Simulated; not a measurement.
# Zn4As3K, PBE: a self-consistent calculation at fixed positions

Program: an electronic-structure code (development build), plane waves with its own PAW datasets. The cell is a known structure type with other elements put in, at an estimated volume. It was generated, and needn't be a real material.

## Input

Lengths are in Å, energies in eV and positions fractional. Keys for the starting density, mixing and convergence are left out.

```yaml
crystal:
  lattice:
    - [2.103065, 3.642609, 0.0]
    - [-2.103065, 3.642609, 0.0]
    - [0.0, -2.428406, 11.259867]
  atoms:
    - { symbol: Zn, position: [0.08918, 0.08918, 0.26754] }
    - { symbol: Zn, position: [0.91082, 0.91082, 0.73246] }
    - { symbol: Zn, position: [0.30141, 0.30141, 0.90423] }
    - { symbol: Zn, position: [0.69859, 0.69859, 0.09577] }
    - { symbol: As, position: [0.22775, 0.22775, 0.68325] }
    - { symbol: As, position: [0.77225, 0.77225, 0.31675] }
    - { symbol: As, position: [0.0, 0.0, 0.0] }
    - { symbol: K, position: [0.5, 0.5, 0.5] }
kpoints:
  mp_grid: { grid: [5, 5, 2], shift: [0.0, 0.0, 0.0] }
magnetization:
  spin_polarized: false
scf:
  occupations: { method: fermi_dirac }
  lower_state_search: "off"
hamiltonian:
  pseudopotentials: { kind: paw }
  xc: pbe
basis:
  ecutwfc: 420
```

## Result

- Free energy: -29384.3688 eV per cell, -3673.0461 eV per atom (its zero depends on the PAW datasets)
- Energy extrapolated to zero smearing: -29384.3561 eV per cell
- Valence electrons: 102
- k-points at the start of the run: 18
- Spin: not polarised

Electrons near each atom are the smooth valence density's integral over a sphere (radii in Å: Zn 1.40, As 1.40, K 1.40). The spheres may overlap, only waves up to 11 Å⁻¹ are summed, and the values aren't ionic charges.

| Atom | Electrons |
|---|---|
| Zn 1 | 11.27 |
| Zn 2 | 11.27 |
| Zn 3 | 11.20 |
| Zn 4 | 11.20 |
| As 5 | 14.22 |
| As 6 | 14.22 |
| As 7 | 14.15 |
| K 8 | 7.87 |

Long-wave Fourier components of the smooth valence density, as its integral over the cell times exp(-iG·r), in electrons:

| h k l | d, Å | Re | Im |
|---|---|---|---|
| 0 0 1 | 11.260 | 10.8 | 0.00 |
| 0 0 2 | 5.630 | -10.4 | 0.00 |
| 0 0 3 | 3.753 | 29.1 | 0.00 |
| 1 0 0 | 3.622 | 18.3 | 0.00 |
| 0 1 0 | 3.622 | 18.3 | 0.00 |
| 1 1 -1 | 3.622 | 18.3 | 0.00 |
| 1 0 -1 | 3.561 | -11.2 | 0.00 |
| 0 1 -1 | 3.561 | -11.2 | 0.00 |
| 1 1 0 | 3.561 | -11.2 | 0.00 |
| 1 0 1 | 3.345 | 28.5 | 0.00 |
| 1 1 -2 | 3.345 | 28.5 | 0.00 |
| 0 1 1 | 3.345 | 28.5 | 0.00 |
| 1 0 -2 | 3.206 | -15.1 | 0.00 |
| 0 1 -2 | 3.206 | -15.1 | 0.00 |

This state isn't known to be the ground state.
